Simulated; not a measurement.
# O2Pa2Br6, a composed functional: a self-consistent calculation at fixed positions

Program: an electronic-structure code (development build), plane waves with its own PAW datasets. The cell is strained, with displaced atoms. It was generated, and needn't be a real material.

## Input

Lengths are in Å, energies in eV and positions fractional. Keys for the starting density, mixing and convergence are left out.

```yaml
crystal:
  lattice:
    - [0.036086, 3.904653, -0.104636]
    - [8.719756, -1.873504, 0.087225]
    - [3.837117, 0.266012, -8.82363]
  atoms:
    - { symbol: O, position: [0.717377, 0.460094, 0.576069] }
    - { symbol: O, position: [0.262404, 0.528465, 0.425315] }
    - { symbol: Pa, position: [0.208104, 0.394612, 0.690392] }
    - { symbol: Pa, position: [0.808294, 0.603297, 0.313806] }
    - { symbol: Br, position: [0.316793, 0.669839, 0.739565] }
    - { symbol: Br, position: [0.687494, 0.343857, 0.245872] }
    - { symbol: Br, position: [0.621232, 0.240305, 0.936984] }
    - { symbol: Br, position: [0.372967, 0.767554, 0.065526] }
    - { symbol: Br, position: [0.044653, 0.093611, 0.641758] }
    - { symbol: Br, position: [0.953264, 0.892756, 0.352552] }
kpoints:
  mp_grid: { grid: [5, 3, 2], shift: [0.0, 0.5, 0.0] }
magnetization:
  spin_polarized: false
scf:
  occupations: { method: fermi_dirac }
  lower_state_search: "off"
hamiltonian:
  pseudopotentials: { kind: paw }
  xc:
    exchange: { pbe: { weight: 1.0, kappa: 1.192, mu: 0.1056 } }
    correlation: pbe
basis:
  ecutwfc: 420
```

## Result

- Free energy: -44280.4466 eV per cell, -4428.0447 eV per atom (its zero depends on the PAW datasets)
- Energy extrapolated to zero smearing: -44280.4456 eV per cell
- Valence electrons: 80
- k-points at the start of the run: 16
- Spin: not polarised

Electrons near each atom are the smooth valence density's integral over a sphere (radii in Å: O 0.95, Pa 1.40, Br 1.40). The spheres may overlap, only waves up to 11 Å⁻¹ are summed, and the values aren't ionic charges.

| Atom | Electrons |
|---|---|
| O 1 | 5.74 |
| O 2 | 5.72 |
| Pa 3 | 9.77 |
| Pa 4 | 9.79 |
| Br 5 | 6.08 |
| Br 6 | 6.11 |
| Br 7 | 6.05 |
| Br 8 | 6.05 |
| Br 9 | 6.01 |
| Br 10 | 6.06 |

Long-wave Fourier components of the smooth valence density, as its integral over the cell times exp(-iG·r), in electrons:

| h k l | d, Å | Re | Im |
|---|---|---|---|
| 0 0 1 | 8.829 | -15.3 | -0.08 |
| 0 1 0 | 8.027 | -23.9 | 0.18 |
| 0 1 1 | 7.624 | 24.6 | 0.05 |
| 0 1 -1 | 5.032 | -0.49 | -0.73 |
| 0 1 2 | 4.738 | -0.21 | -0.93 |
| 0 0 2 | 4.415 | -9.98 | -0.80 |
| 0 2 1 | 4.359 | -19.3 | 0.00 |
| 0 2 0 | 4.013 | 3.27 | 1.64 |
| 0 2 2 | 3.812 | 5.91 | -0.22 |
| 1 -1 0 | 3.794 | 0.43 | -0.96 |
| 1 0 0 | 3.786 | 1.46 | -0.32 |
| 1 0 1 | 3.678 | 3.48 | -0.74 |
| 1 -1 -1 | 3.539 | 1.87 | -0.88 |
| 1 -1 1 | 3.434 | -21.3 | 0.52 |

This state isn't known to be the ground state.
